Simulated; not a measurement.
# LiC2Ni2, PBE: a self-consistent calculation at fixed positions

Program: an electronic-structure code (development build), plane waves with its own PAW datasets. The cell is a known structure type with other elements put in, at an estimated volume. It was generated, and needn't be a real material.

## Input

Lengths are in Å, energies in eV and positions fractional. Keys for the starting density, mixing and convergence are left out.

```yaml
crystal:
  lattice:
    - [0.0, 3.38935355, 0.0]
    - [3.38935355, 0.0, 0.0]
    - [1.69467728, 1.69467728, -4.143044]
  atoms:
    - { symbol: Li, position: [0.0, 0.0, 0.0] }
    - { symbol: C, position: [0.3828, 0.3828, 0.2344] }
    - { symbol: C, position: [0.6172, 0.6172, 0.7656] }
    - { symbol: Ni, position: [0.75, 0.25, 0.5] }
    - { symbol: Ni, position: [0.25, 0.75, 0.5] }
kpoints:
  mp_grid: { grid: [6, 6, 4], shift: [0.5, 0.5, 0.5] }
magnetization:
  spin_polarized: false
scf:
  occupations: { method: methfessel_paxton, width: 0.0251 }
  lower_state_search: "off"
hamiltonian:
  pseudopotentials: { kind: paw }
  xc: pbe
basis:
  ecutwfc: 420
```

## Result

- Free energy: -12384.0206 eV per cell, -2476.8041 eV per atom (its zero depends on the PAW datasets)
- Energy extrapolated to zero smearing: -12384.0207 eV per cell
- Valence electrons: 47
- k-points at the start of the run: 42
- Spin: not polarised

Electrons near each atom are the smooth valence density's integral over a sphere (radii in Å: Li 1.40, C 1.06, Ni 1.38). The spheres may overlap, only waves up to 11 Å⁻¹ are summed, and the values aren't ionic charges.

| Atom | Electrons |
|---|---|
| Li 1 | 3.03 |
| C 2 | 3.66 |
| C 3 | 3.66 |
| Ni 4 | 18.46 |
| Ni 5 | 18.46 |

Long-wave Fourier components of the smooth valence density, as its integral over the cell times exp(-iG·r), in electrons:

| h k l | d, Å | Re | Im |
|---|---|---|---|
| 0 0 1 | 4.143 | -27.9 | 0.00 |
| 0 1 0 | 3.137 | -1.63 | 0.00 |
| 0 1 1 | 3.137 | -1.63 | 0.00 |
| 1 0 0 | 3.137 | -1.63 | 0.00 |
| 1 0 1 | 3.137 | -1.63 | 0.00 |
| 1 1 1 | 2.397 | -19.0 | 0.00 |
| 1 -1 0 | 2.397 | -19.0 | 0.00 |
| 0 1 2 | 2.141 | 3.19 | 0.00 |
| 0 1 -1 | 2.141 | 3.18 | 0.00 |
| 1 0 2 | 2.141 | 3.19 | 0.00 |
| 1 0 -1 | 2.141 | 3.18 | 0.00 |
| 1 1 2 | 2.075 | 23.2 | 0.00 |
| 1 1 0 | 2.075 | 23.2 | 0.00 |
| 1 -1 1 | 2.075 | 23.2 | 0.00 |

This state isn't known to be the ground state.
